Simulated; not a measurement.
# Rb2K2F12, PBE: a self-consistent calculation at fixed positions

Program: an electronic-structure code (development build), plane waves with its own PAW datasets. The cell is a known structure type with other elements put in, then strained and with its atoms displaced. It was generated, and needn't be a real material.

## Input

Lengths are in Å, energies in eV and positions fractional. Keys for the starting density, mixing and convergence are left out.

```yaml
crystal:
  lattice:
    - [4.295932, 6.34974, 0.043272]
    - [4.234036, -6.308312, -0.023405]
    - [-0.014467, -0.032497, -6.151245]
  atoms:
    - { symbol: Rb, position: [0.242303, 0.752234, 0.545236] }
    - { symbol: Rb, position: [0.746409, 0.260227, 0.456876] }
    - { symbol: K, position: [0.487543, 0.984613, 0.987927] }
    - { symbol: K, position: [0.997248, 0.496351, 0.000964] }
    - { symbol: F, position: [0.407956, 0.55523, 0.853699] }
    - { symbol: F, position: [0.071132, 0.925823, 0.870458] }
    - { symbol: F, position: [0.577196, 0.433396, 0.144761] }
    - { symbol: F, position: [0.929467, 0.078456, 0.134294] }
    - { symbol: F, position: [0.688675, 0.932175, 0.741958] }
    - { symbol: F, position: [0.819353, 0.576358, 0.753132] }
    - { symbol: F, position: [0.913835, 0.679642, 0.25445] }
    - { symbol: F, position: [0.564423, 0.802962, 0.247635] }
    - { symbol: F, position: [0.30737, 0.073, 0.236583] }
    - { symbol: F, position: [0.171641, 0.421035, 0.238264] }
    - { symbol: F, position: [0.075047, 0.320918, 0.757447] }
    - { symbol: F, position: [0.409059, 0.172559, 0.749409] }
kpoints:
  mp_grid: { grid: [3, 3, 3], shift: [0.5, 0.5, 0.0] }
magnetization:
  spin_polarized: false
scf:
  occupations: { method: fermi_dirac }
  lower_state_search: "off"
hamiltonian:
  pseudopotentials: { kind: paw }
  xc: pbe
basis:
  ecutwfc: 420
```

## Result

- Free energy: -19289.7504 eV per cell, -1205.6094 eV per atom (its zero depends on the PAW datasets)
- Energy extrapolated to zero smearing: -19288.9734 eV per cell
- Valence electrons: 120
- k-points at the start of the run: 14
- Spin: not polarised

Electrons near each atom are the smooth valence density's integral over a sphere (radii in Å: Rb 1.40, K 1.40, F 0.96). The spheres may overlap, only waves up to 11 Å⁻¹ are summed, and the values aren't ionic charges.

| Atom | Electrons |
|---|---|
| Rb 1 | 7.44 |
| Rb 2 | 7.44 |
| K 3 | 8.01 |
| K 4 | 8.07 |
| F 5 | 6.34 |
| F 6 | 6.34 |
| F 7 | 6.34 |
| F 8 | 6.33 |
| F 9 | 6.44 |
| F 10 | 6.45 |
| F 11 | 6.44 |
| F 12 | 6.43 |
| F 13 | 6.43 |
| F 14 | 6.45 |
| F 15 | 6.44 |
| F 16 | 6.44 |

Long-wave Fourier components of the smooth valence density, as its integral over the cell times exp(-iG·r), in electrons:

| h k l | d, Å | Re | Im |
|---|---|---|---|
| 1 0 0 | 7.105 | 1.81 | -1.49 |
| 0 1 0 | 7.042 | -1.12 | 0.12 |
| 1 -1 0 | 6.329 | -9.81 | -0.63 |
| 0 0 1 | 6.151 | 19.3 | 0.56 |
| 1 0 -1 | 4.673 | -0.21 | -1.96 |
| 0 1 1 | 4.637 | 0.58 | 0.73 |
| 1 0 1 | 4.628 | 2.57 | -2.18 |
| 0 1 -1 | 4.628 | 0.00 | -2.03 |
| 1 -1 -1 | 4.434 | 8.57 | 2.13 |
| 1 -1 1 | 4.388 | 7.58 | -0.03 |
| 1 1 0 | 4.265 | -15.7 | -2.85 |
| 2 -1 0 | 3.796 | 0.29 | 0.16 |
| 1 -2 0 | 3.767 | -0.59 | -0.31 |
| 2 0 0 | 3.553 | 11.5 | 1.83 |

This state isn't known to be the ground state.
